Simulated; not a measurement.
# O8Al4Ca2, PBE: a self-consistent calculation at fixed positions

Program: an electronic-structure code (development build), plane waves with its own PAW datasets. The cell is strained, with displaced atoms. It was generated, and needn't be a real material.

## Input

Lengths are in Å, energies in eV and positions fractional. Keys for the starting density, mixing and convergence are left out.

```yaml
crystal:
  lattice:
    - [5.594369, -0.067206, -0.052566]
    - [-0.045514, 3.797354, 0.040764]
    - [-1.464888, 0.091758, 7.068228]
  atoms:
    - { symbol: O, position: [0.648228, 0.224898, 0.065521] }
    - { symbol: O, position: [0.373307, 0.772042, 0.927033] }
    - { symbol: O, position: [0.140954, 0.261353, 0.072857] }
    - { symbol: O, position: [0.856425, 0.754267, 0.950401] }
    - { symbol: Al, position: [0.343949, 0.224233, 0.913489] }
    - { symbol: Al, position: [0.67334, 0.740623, 0.109472] }
    - { symbol: Ca, position: [0.713249, 0.27667, 0.452817] }
    - { symbol: Ca, position: [0.255134, 0.714916, 0.597084] }
    - { symbol: O, position: [0.596184, 0.254617, 0.715003] }
    - { symbol: O, position: [0.459749, 0.809658, 0.285122] }
    - { symbol: O, position: [0.073448, 0.221976, 0.695685] }
    - { symbol: O, position: [0.97518, 0.732811, 0.282141] }
    - { symbol: Al, position: [0.838311, 0.329905, 0.861839] }
    - { symbol: Al, position: [0.178693, 0.816333, 0.135664] }
kpoints:
  mp_grid: { grid: [4, 5, 3], shift: [0.0, 0.5, 0.5] }
magnetization:
  spin_polarized: false
scf:
  occupations: { method: fermi_dirac }
  lower_state_search: "off"
hamiltonian:
  pseudopotentials: { kind: paw }
  xc: pbe
basis:
  ecutwfc: 420
```

## Result

- Free energy: -10341.3119 eV per cell, -738.6651 eV per atom (its zero depends on the PAW datasets)
- Energy extrapolated to zero smearing: -10341.3119 eV per cell
- Valence electrons: 80
- k-points at the start of the run: 31
- Spin: not polarised

Electrons near each atom are the smooth valence density's integral over a sphere (radii in Å: O 0.95, Al 1.40, Ca 1.40). The spheres may overlap, only waves up to 11 Å⁻¹ are summed, and the values aren't ionic charges.

| Atom | Electrons |
|---|---|
| O 1 | 5.93 |
| O 2 | 5.94 |
| O 3 | 5.93 |
| O 4 | 5.98 |
| Al 5 | 4.38 |
| Al 6 | 4.52 |
| Ca 7 | 8.61 |
| Ca 8 | 8.58 |
| O 9 | 5.90 |
| O 10 | 5.82 |
| O 11 | 5.76 |
| O 12 | 5.82 |
| Al 13 | 4.72 |
| Al 14 | 4.69 |

Long-wave Fourier components of the smooth valence density, as its integral over the cell times exp(-iG·r), in electrons:

| h k l | d, Å | Re | Im |
|---|---|---|---|
| 0 0 1 | 7.053 | 6.55 | 1.36 |
| 1 0 0 | 5.466 | -1.85 | 0.56 |
| 1 0 -1 | 4.846 | -4.15 | 0.54 |
| 1 0 1 | 3.936 | 5.38 | -0.18 |
| 0 1 0 | 3.796 | 0.86 | -0.31 |
| 0 0 2 | 3.526 | 3.59 | -4.38 |
| 0 1 1 | 3.372 | 10.1 | 0.55 |
| 0 1 -1 | 3.314 | -4.50 | 2.98 |
| 1 0 -2 | 3.299 | 7.57 | 6.46 |
| 1 -1 0 | 3.146 | -14.2 | -1.49 |
| 1 1 0 | 3.090 | 9.72 | 0.07 |
| 1 -1 -1 | 3.035 | 11.3 | 0.57 |
| 1 1 -1 | 2.944 | -12.0 | -5.59 |
| 2 0 -1 | 2.752 | 0.08 | 8.58 |

This state isn't known to be the ground state.
